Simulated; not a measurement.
# P8Cd2, a composed functional: a self-consistent calculation at fixed positions

Program: an electronic-structure code (development build), plane waves with its own PAW datasets. The cell is a known structure type with other elements put in, then strained and with its atoms displaced. It was generated, and needn't be a real material.

## Input

Lengths are in Å, energies in eV and positions fractional. Keys for the starting density, mixing and convergence are left out.

```yaml
crystal:
  lattice:
    - [5.424031, -0.021873, 0.003938]
    - [-0.021622, 5.317086, 0.017554]
    - [-1.189183, 0.030502, 7.800993]
  atoms:
    - { symbol: P, position: [0.731829, 0.302775, 0.743885] }
    - { symbol: P, position: [0.228985, 0.771433, 0.747057] }
    - { symbol: P, position: [0.218186, 0.691611, 0.26064] }
    - { symbol: P, position: [0.709359, 0.24815, 0.271405] }
    - { symbol: P, position: [0.57452, 0.920946, 0.36013] }
    - { symbol: P, position: [0.414137, 0.388942, 0.09454] }
    - { symbol: P, position: [0.404913, 0.106727, 0.606229] }
    - { symbol: P, position: [0.601056, 0.585367, 0.903423] }
    - { symbol: Cd, position: [0.018483, 0.956031, 0.020912] }
    - { symbol: Cd, position: [0.97863, 0.49835, 0.505446] }
kpoints:
  mp_grid: { grid: [4, 4, 3], shift: [0.5, 0.5, 0.5] }
magnetization:
  spin_polarized: false
scf:
  occupations: { method: fermi_dirac, width: 0.0551 }
  lower_state_search: "off"
hamiltonian:
  pseudopotentials: { kind: paw }
  xc:
    exchange: { pbe: { weight: 1.0, kappa: 0.78, mu: 0.254 } }
    correlation: pbesol
basis:
  ecutwfc: 420
```

## Result

- Free energy: -22690.9069 eV per cell, -2269.0907 eV per atom (its zero depends on the PAW datasets)
- Energy extrapolated to zero smearing: -22690.9066 eV per cell
- Valence electrons: 80
- k-points at the start of the run: 24
- Spin: not polarised

Electrons near each atom are the smooth valence density's integral over a sphere (radii in Å: P 1.39, Cd 1.40). The spheres may overlap, only waves up to 11 Å⁻¹ are summed, and the values aren't ionic charges.

| Atom | Electrons |
|---|---|
| P 1 | 4.69 |
| P 2 | 4.41 |
| P 3 | 4.49 |
| P 4 | 4.97 |
| P 5 | 4.70 |
| P 6 | 4.76 |
| P 7 | 4.50 |
| P 8 | 4.70 |
| Cd 9 | 18.66 |
| Cd 10 | 18.75 |

Long-wave Fourier components of the smooth valence density, as its integral over the cell times exp(-iG·r), in electrons:

| h k l | d, Å | Re | Im |
|---|---|---|---|
| 0 0 1 | 7.802 | -0.30 | -2.33 |
| 1 0 0 | 5.363 | 22.2 | 0.17 |
| 0 1 0 | 5.317 | -2.41 | 3.44 |
| 1 0 -1 | 4.765 | -0.33 | -3.01 |
| 0 1 1 | 4.407 | 24.9 | 2.14 |
| 0 1 -1 | 4.380 | 23.8 | 7.96 |
| 1 0 1 | 4.139 | -0.54 | -4.34 |
| 0 0 2 | 3.901 | 21.8 | -4.27 |
| 1 -1 0 | 3.789 | -8.06 | -10.8 |
| 1 1 0 | 3.763 | 6.47 | 1.94 |
| 1 -1 -1 | 3.567 | 30.6 | -2.23 |
| 1 1 -1 | 3.531 | 28.2 | 5.86 |
| 1 0 -2 | 3.407 | 32.0 | 4.79 |
| 1 -1 1 | 3.269 | 35.2 | -5.07 |

This state isn't known to be the ground state.
